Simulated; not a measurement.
# La4Tl2, PBE: a self-consistent calculation at fixed positions

Program: an electronic-structure code (development build), plane waves with its own PAW datasets. The cell is a known structure type with other elements put in, at an estimated volume. It was generated, and needn't be a real material.

## Input

Lengths are in Å, energies in eV and positions fractional. Keys for the starting density, mixing and convergence are left out.

```yaml
crystal:
  lattice:
    - [5.576522, 0.0, 0.0]
    - [-2.788261, 4.829413, 0.0]
    - [0.0, 0.0, 6.957919]
  atoms:
    - { symbol: La, position: [0.0, 0.0, 0.0] }
    - { symbol: La, position: [0.0, 0.0, 0.5] }
    - { symbol: Tl, position: [0.3333, 0.6667, 0.25] }
    - { symbol: Tl, position: [0.6666, 0.3333, 0.75] }
    - { symbol: La, position: [0.3333, 0.6667, 0.75] }
    - { symbol: La, position: [0.6666, 0.3333, 0.25] }
kpoints:
  mp_grid: { grid: [4, 4, 3], shift: [0.0, 0.0, 0.0] }
magnetization:
  spin_polarized: false
scf:
  occupations: { method: fermi_dirac, width: 0.0653 }
  lower_state_search: "off"
hamiltonian:
  pseudopotentials: { kind: paw }
  xc: pbe
basis:
  ecutwfc: 420
```

## Result

- Free energy: -47890.4541 eV per cell, -7981.7423 eV per atom (its zero depends on the PAW datasets)
- Energy extrapolated to zero smearing: -47890.4003 eV per cell
- Valence electrons: 70
- k-points at the start of the run: 14
- Spin: not polarised

Electrons near each atom are the smooth valence density's integral over a sphere (radii in Å: La 1.40, Tl 1.40). The spheres may overlap, only waves up to 11 Å⁻¹ are summed, and the values aren't ionic charges.

| Atom | Electrons |
|---|---|
| La 1 | 8.27 |
| La 2 | 8.27 |
| Tl 3 | 11.43 |
| Tl 4 | 11.43 |
| La 5 | 8.28 |
| La 6 | 8.28 |

Long-wave Fourier components of the smooth valence density, as its integral over the cell times exp(-iG·r), in electrons:

| h k l | d, Å | Re | Im |
|---|---|---|---|
| 0 1 0 | 4.829 | -2.93 | 0.00 |
| 1 0 0 | 4.829 | -2.94 | -0.01 |
| 1 -1 0 | 4.829 | -2.94 | -0.01 |
| 0 1 1 | 3.967 | 5.27 | 0.00 |
| 0 1 -1 | 3.967 | -5.27 | 0.00 |
| 1 0 1 | 3.967 | -5.27 | 0.00 |
| 1 0 -1 | 3.967 | 5.27 | 0.00 |
| 1 -1 1 | 3.967 | 5.27 | 0.00 |
| 1 -1 -1 | 3.967 | -5.27 | 0.00 |
| 0 0 2 | 3.479 | -16.1 | 0.00 |
| 0 1 2 | 2.823 | 17.0 | 0.00 |
| 0 1 -2 | 2.823 | 17.0 | 0.00 |
| 1 0 2 | 2.823 | 17.0 | 0.00 |
| 1 0 -2 | 2.823 | 17.0 | 0.00 |

This state isn't known to be the ground state.
